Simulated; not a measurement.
# Ru8Zr4, r2SCAN: a self-consistent calculation at fixed positions

Program: an electronic-structure code (development build), plane waves with its own PAW datasets. The cell is a known structure type with other elements put in, at an estimated volume. It was generated, and needn't be a real material.

## Input

Lengths are in Å, energies in eV and positions fractional. Keys for the starting density, mixing and convergence are left out.

```yaml
crystal:
  lattice:
    - [5.228898, 0.0, 0.0]
    - [-2.614449, 4.528363, 0.0]
    - [0.0, 0.0, 8.591557]
  atoms:
    - { symbol: Ru, position: [0.833, 0.666, 0.25] }
    - { symbol: Ru, position: [0.167, 0.833, 0.75] }
    - { symbol: Ru, position: [0.334, 0.167, 0.25] }
    - { symbol: Ru, position: [0.167, 0.334, 0.75] }
    - { symbol: Ru, position: [0.833, 0.167, 0.25] }
    - { symbol: Ru, position: [0.666, 0.833, 0.75] }
    - { symbol: Zr, position: [0.3333, 0.6667, 0.056] }
    - { symbol: Zr, position: [0.6666, 0.3333, 0.556] }
    - { symbol: Zr, position: [0.3333, 0.6667, 0.444] }
    - { symbol: Zr, position: [0.6667, 0.3334, 0.944] }
    - { symbol: Ru, position: [0.0, 0.0, 0.0] }
    - { symbol: Ru, position: [0.0, 0.0, 0.5] }
kpoints:
  mp_grid: { grid: [4, 4, 2], shift: [0.0, 0.0, 0.0] }
magnetization:
  spin_polarized: false
scf:
  occupations: { method: fermi_dirac }
  lower_state_search: "off"
hamiltonian:
  pseudopotentials: { kind: paw }
  xc: r2scan
basis:
  ecutwfc: 500
```

## Result

- Free energy: -63910.3161 eV per cell, -5325.8597 eV per atom (its zero depends on the PAW datasets)
- Energy extrapolated to zero smearing: -63910.0946 eV per cell
- Valence electrons: 176
- k-points at the start of the run: 14
- Spin: not polarised

Electrons near each atom are the smooth valence density's integral over a sphere (radii in Å: Ru 1.40, Zr 1.40). The spheres may overlap, only waves up to 11 Å⁻¹ are summed, and the values aren't ionic charges.

| Atom | Electrons |
|---|---|
| Ru 1 | 15.33 |
| Ru 2 | 15.33 |
| Ru 3 | 15.33 |
| Ru 4 | 15.33 |
| Ru 5 | 15.33 |
| Ru 6 | 15.33 |
| Zr 7 | 9.93 |
| Zr 8 | 9.93 |
| Zr 9 | 9.93 |
| Zr 10 | 9.93 |
| Ru 11 | 15.33 |
| Ru 12 | 15.33 |

Long-wave Fourier components of the smooth valence density, as its integral over the cell times exp(-iG·r), in electrons:

| h k l | d, Å | Re | Im |
|---|---|---|---|
| 1 0 0 | 4.528 | 20.9 | 0.00 |
| 0 1 0 | 4.528 | 20.9 | 0.00 |
| 1 -1 0 | 4.528 | 20.9 | -0.01 |
| 0 0 2 | 4.296 | -24.5 | 0.00 |
| 0 1 1 | 4.006 | -11.5 | 0.00 |
| 0 1 -1 | 4.006 | 11.5 | 0.00 |
| 1 0 1 | 4.006 | 11.5 | 0.00 |
| 1 0 -1 | 4.006 | -11.5 | 0.00 |
| 1 -1 1 | 4.006 | -11.5 | 0.00 |
| 1 -1 -1 | 4.006 | 11.5 | 0.00 |
| 0 1 2 | 3.117 | 0.88 | 0.00 |
| 0 1 -2 | 3.117 | 0.88 | 0.00 |
| 1 0 2 | 3.117 | 0.88 | 0.00 |
| 1 0 -2 | 3.117 | 0.88 | 0.00 |

This state isn't known to be the ground state.
